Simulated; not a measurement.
# Ag4Sn4Dy4, PBE: a self-consistent calculation at fixed positions

Program: an electronic-structure code (development build), plane waves with its own PAW datasets. The cell is a slab in vacuum. It was generated, and needn't be a real material.

## Input

Lengths are in Å, energies in eV and positions fractional. Keys for the starting density, mixing and convergence are left out.

```yaml
crystal:
  lattice:
    - [7.471434, 0.0, 0.0]
    - [-0.027698, -4.753162, 0.0]
    - [0.0, 0.0, 19.48093]
  atoms:
    - { symbol: Ag, position: [0.293628, 0.907107, 0.174834] }
    - { symbol: Ag, position: [0.300492, 0.407939, 0.388552] }
    - { symbol: Ag, position: [0.808178, 0.430335, 0.104683] }
    - { symbol: Ag, position: [0.804023, 0.902481, 0.313503] }
    - { symbol: Sn, position: [0.726126, 0.938306, 0.172561] }
    - { symbol: Sn, position: [0.738949, 0.425869, 0.387107] }
    - { symbol: Sn, position: [0.21523, 0.416176, 0.106644] }
    - { symbol: Sn, position: [0.212011, 0.920612, 0.316028] }
    - { symbol: Dy, position: [0.010461, 0.928064, 0.032523] }
    - { symbol: Dy, position: [0.004139, 0.415075, 0.248306] }
    - { symbol: Dy, position: [0.498839, 0.918328, 0.031869] }
    - { symbol: Dy, position: [0.498321, 0.408341, 0.252729] }
kpoints:
  mp_grid: { grid: [3, 4, 1], shift: [0.0, 0.0, 0.0] }
magnetization:
  spin_polarized: false
scf:
  occupations: { method: fermi_dirac }
  lower_state_search: "off"
hamiltonian:
  pseudopotentials: { kind: paw }
  xc: pbe
basis:
  ecutwfc: 420
```

## Result

- Free energy: -96867.8398 eV per cell, -8072.3200 eV per atom (its zero depends on the PAW datasets)
- Energy extrapolated to zero smearing: -96866.1832 eV per cell
- Valence electrons: 212
- k-points at the start of the run: 7
- Spin: not polarised

Electrons near each atom are the smooth valence density's integral over a sphere (radii in Å: Ag 1.40, Sn 1.40, Dy 1.40). The spheres may overlap, only waves up to 11 Å⁻¹ are summed, and the values aren't ionic charges.

| Atom | Electrons |
|---|---|
| Ag 1 | 18.14 |
| Ag 2 | 17.96 |
| Ag 3 | 18.10 |
| Ag 4 | 18.12 |
| Sn 5 | 12.32 |
| Sn 6 | 12.14 |
| Sn 7 | 12.34 |
| Sn 8 | 12.28 |
| Dy 9 | 17.85 |
| Dy 10 | 17.89 |
| Dy 11 | 17.81 |
| Dy 12 | 17.85 |

Long-wave Fourier components of the smooth valence density, as the integral over the cell of the density times exp(-iG·r), in electrons:

| h k l | d, Å | Re | Im |
|---|---|---|---|
| 0 0 1 | 19.481 | 41.4 | -147 |
| 0 0 2 | 9.741 | -30.1 | -17.2 |
| 1 0 0 | 7.471 | 4.85 | -2.10 |
| 1 0 1 | 6.976 | 4.80 | -1.77 |
| 1 0 -1 | 6.976 | 7.01 | 5.62 |
| 0 0 3 | 6.494 | 30.9 | -23.1 |
| 1 0 2 | 5.928 | 0.08 | -4.69 |
| 1 0 -2 | 5.928 | -2.32 | 3.71 |
| 1 0 3 | 4.901 | 4.92 | 3.43 |
| 1 0 -3 | 4.901 | 6.62 | 4.80 |
| 0 0 4 | 4.870 | -5.33 | -30.1 |
| 0 1 0 | 4.753 | 0.05 | -0.69 |
| 0 1 1 | 4.618 | 22.5 | 24.8 |
| 0 1 -1 | 4.618 | 33.5 | 5.86 |

This state isn't known to be the ground state. Spin polarisation was switched off, and a magnetic state may lie much lower.
